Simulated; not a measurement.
# Ti2O6Eu2, PBE: a self-consistent calculation at fixed positions

Program: an electronic-structure code (development build), plane waves with its own PAW datasets. The cell is disordered. It was generated, and needn't be a real material.

## Input

Lengths are in Å, energies in eV and positions fractional. Keys for the starting density, mixing and convergence are left out.

```yaml
crystal:
  lattice:
    - [5.497518, -0.339752, -0.47802]
    - [-0.45309, 4.434057, -0.62574]
    - [-0.478626, 0.791553, 4.847699]
  atoms:
    - { symbol: Ti, position: [0.657076, 0.921309, 0.857886] }
    - { symbol: Ti, position: [0.895831, 0.456592, 0.959832] }
    - { symbol: O, position: [0.129912, 0.231113, 0.453091] }
    - { symbol: O, position: [0.290784, 0.411646, 0.764204] }
    - { symbol: O, position: [0.030586, 0.71596, 0.497941] }
    - { symbol: O, position: [0.79246, 0.155105, 0.4781] }
    - { symbol: O, position: [0.311065, 0.733511, 0.629249] }
    - { symbol: O, position: [0.172816, 0.551689, 0.31582] }
    - { symbol: Eu, position: [0.600986, 0.585061, 0.358068] }
    - { symbol: Eu, position: [0.225658, 0.01003, 0.070719] }
kpoints:
  mp_grid: { grid: [4, 4, 4], shift: [0.5, 0.0, 0.5] }
magnetization:
  spin_polarized: false
scf:
  occupations: { method: fermi_dirac }
  lower_state_search: "off"
hamiltonian:
  pseudopotentials: { kind: paw }
  xc: pbe
basis:
  ecutwfc: 420
```

## Result

- Free energy: -25906.0537 eV per cell, -2590.6054 eV per atom (its zero depends on the PAW datasets)
- Energy extrapolated to zero smearing: -25905.3685 eV per cell
- Valence electrons: 94
- k-points at the start of the run: 32
- Spin: not polarised

Electrons near each atom are the smooth valence density's integral over a sphere (radii in Å: Ti 1.40, O 0.95, Eu 1.40). The spheres may overlap, only waves up to 11 Å⁻¹ are summed, and the values aren't ionic charges.

| Atom | Electrons |
|---|---|
| Ti 1 | 11.13 |
| Ti 2 | 11.07 |
| O 3 | 5.54 |
| O 4 | 5.57 |
| O 5 | 5.66 |
| O 6 | 5.50 |
| O 7 | 5.74 |
| O 8 | 5.80 |
| Eu 9 | 15.09 |
| Eu 10 | 15.08 |

Long-wave Fourier components of the smooth valence density, as the integral over the cell of the density times exp(-iG·r), in electrons:

| h k l | d, Å | Re | Im |
|---|---|---|---|
| 1 0 0 | 5.369 | 2.99 | -5.54 |
| 0 0 1 | 4.844 | -1.76 | -4.14 |
| 0 1 0 | 4.451 | -6.23 | 7.23 |
| 1 0 -1 | 3.991 | 5.13 | 0.06 |
| 1 -1 0 | 3.701 | -0.03 | 4.01 |
| 1 0 1 | 3.300 | -0.93 | -2.23 |
| 0 1 1 | 3.282 | 11.7 | 1.42 |
| 0 1 -1 | 3.273 | 11.2 | -8.94 |
| 1 1 0 | 3.205 | -2.88 | -12.1 |
| 1 -1 -1 | 3.149 | 4.67 | -2.22 |
| 1 1 -1 | 2.821 | -1.68 | -2.52 |
| 1 -1 1 | 2.769 | -14.9 | -16.6 |
| 2 0 0 | 2.684 | -15.2 | -12.3 |
| 2 0 -1 | 2.562 | 5.59 | 10.5 |

This state isn't known to be the ground state. Spin polarisation was switched off, and a magnetic state may lie much lower.
